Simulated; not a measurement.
# S4Sn4, r2SCAN: a self-consistent calculation at fixed positions

Program: an electronic-structure code (development build), plane waves with its own PAW datasets. The cell is a known structure type with other elements put in, at an estimated volume. It was generated, and needn't be a real material.

## Input

Lengths are in Å, energies in eV and positions fractional. Keys for the starting density, mixing and convergence are left out.

```yaml
crystal:
  lattice:
    - [10.900735, 0.0, 0.0]
    - [0.0, 4.013235, 0.0]
    - [0.0, 0.0, 4.255793]
  atoms:
    - { symbol: S, position: [0.8555, 0.25, 0.4828] }
    - { symbol: S, position: [0.6445, 0.75, 0.9828] }
    - { symbol: S, position: [0.3555, 0.25, 0.0172] }
    - { symbol: S, position: [0.1445, 0.75, 0.5172] }
    - { symbol: Sn, position: [0.1187, 0.25, 0.0988] }
    - { symbol: Sn, position: [0.3813, 0.75, 0.5988] }
    - { symbol: Sn, position: [0.6187, 0.25, 0.4012] }
    - { symbol: Sn, position: [0.8813, 0.75, 0.9012] }
kpoints:
  mp_grid: { grid: [2, 5, 4], shift: [0.0, 0.5, 0.5] }
magnetization:
  spin_polarized: false
scf:
  occupations: { method: fermi_dirac }
  lower_state_search: "off"
hamiltonian:
  pseudopotentials: { kind: paw }
  xc: r2scan
basis:
  ecutwfc: 500
```

## Result

- Free energy: -27781.4841 eV per cell, -3472.6855 eV per atom (its zero depends on the PAW datasets)
- Energy extrapolated to zero smearing: -27781.4840 eV per cell
- Valence electrons: 80
- k-points at the start of the run: 12
- Spin: not polarised

Electrons near each atom are the smooth valence density's integral over a sphere (radii in Å: S 1.32, Sn 1.40). The spheres may overlap, only waves up to 11 Å⁻¹ are summed, and the values aren't ionic charges.

| Atom | Electrons |
|---|---|
| S 1 | 5.33 |
| S 2 | 5.33 |
| S 3 | 5.33 |
| S 4 | 5.33 |
| Sn 5 | 12.08 |
| Sn 6 | 12.08 |
| Sn 7 | 12.08 |
| Sn 8 | 12.08 |

Long-wave Fourier components of the smooth valence density, as its integral over the cell times exp(-iG·r), in electrons:

| h k l | d, Å | Re | Im |
|---|---|---|---|
| 2 0 0 | 5.450 | -0.79 | 0.00 |
| 1 0 1 | 3.964 | 14.5 | 0.00 |
| 1 0 -1 | 3.964 | 14.5 | 0.00 |
| 2 0 1 | 3.354 | -19.1 | 0.00 |
| 2 0 -1 | 3.354 | 19.1 | 0.00 |
| 2 1 0 | 3.232 | -22.7 | 0.00 |
| 2 -1 0 | 3.232 | 22.7 | 0.00 |
| 0 1 1 | 2.920 | -19.4 | 0.00 |
| 0 1 -1 | 2.920 | 19.4 | 0.00 |
| 1 1 1 | 2.820 | -24.5 | 0.00 |
| 1 1 -1 | 2.820 | -24.5 | 0.00 |
| 1 -1 1 | 2.820 | 24.5 | 0.00 |
| 1 -1 -1 | 2.820 | 24.5 | 0.00 |
| 3 0 1 | 2.763 | -6.68 | 0.00 |

This state isn't known to be the ground state.
